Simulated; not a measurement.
# Sn2Au2Mg2, a composed functional: a self-consistent calculation at fixed positions

Program: an electronic-structure code (development build), plane waves with its own PAW datasets. The cell is strained, with displaced atoms. It was generated, and needn't be a real material.

## Input

Lengths are in Å, energies in eV and positions fractional. Keys for the starting density, mixing and convergence are left out.

```yaml
crystal:
  lattice:
    - [-3.07706, -0.041295, 3.034046]
    - [3.100525, 0.054406, 3.057511]
    - [0.095701, 6.327166, 0.013112]
  atoms:
    - { symbol: Sn, position: [0.005462, 0.929858, 0.979566] }
    - { symbol: Sn, position: [0.545134, 0.501324, 0.465722] }
    - { symbol: Au, position: [0.059853, 0.498421, 0.316627] }
    - { symbol: Au, position: [0.481075, 0.970688, 0.755337] }
    - { symbol: Mg, position: [0.050304, 0.979359, 0.526489] }
    - { symbol: Mg, position: [0.502366, 0.512374, 0.974103] }
kpoints:
  mp_grid: { grid: [4, 4, 3], shift: [0.0, 0.0, 0.5] }
magnetization:
  spin_polarized: false
scf:
  occupations: { method: fermi_dirac }
  lower_state_search: "off"
hamiltonian:
  pseudopotentials: { kind: paw }
  xc: { exchange: r2scan, correlation: pbesol }
basis:
  ecutwfc: 500
```

## Result

- Free energy: -42306.4951 eV per cell, -7051.0825 eV per atom (its zero depends on the PAW datasets)
- Energy extrapolated to zero smearing: -42306.4675 eV per cell
- Valence electrons: 86
- k-points at the start of the run: 26
- Spin: not polarised

Electrons near each atom are the smooth valence density's integral over a sphere (radii in Å: Sn 1.40, Au 1.40, Mg 1.40). The spheres may overlap, only waves up to 11 Å⁻¹ are summed, and the values aren't ionic charges.

| Atom | Electrons |
|---|---|
| Sn 1 | 12.47 |
| Sn 2 | 12.75 |
| Au 3 | 18.40 |
| Au 4 | 18.31 |
| Mg 5 | 9.42 |
| Mg 6 | 9.15 |

Long-wave Fourier components of the smooth valence density, as its integral over the cell times exp(-iG·r), in electrons:

| h k l | d, Å | Re | Im |
|---|---|---|---|
| 0 0 1 | 6.325 | -6.13 | 3.38 |
| 0 1 0 | 4.353 | -1.24 | 8.88 |
| 1 0 0 | 4.320 | -0.90 | -7.14 |
| 0 1 1 | 3.627 | 5.29 | 32.5 |
| 1 0 -1 | 3.599 | -0.23 | 23.3 |
| 0 1 -1 | 3.546 | 11.8 | -24.7 |
| 1 0 1 | 3.537 | -4.11 | -19.9 |
| 0 0 2 | 3.162 | 9.28 | 15.6 |
| 1 -1 0 | 3.088 | 5.94 | -3.41 |
| 1 1 0 | 3.046 | 7.16 | -0.43 |
| 1 -1 -1 | 2.809 | 0.49 | 0.51 |
| 1 1 1 | 2.748 | 9.95 | 4.49 |
| 1 -1 1 | 2.742 | 7.33 | 0.12 |
| 1 1 -1 | 2.740 | -2.65 | 3.52 |

This state isn't known to be the ground state.
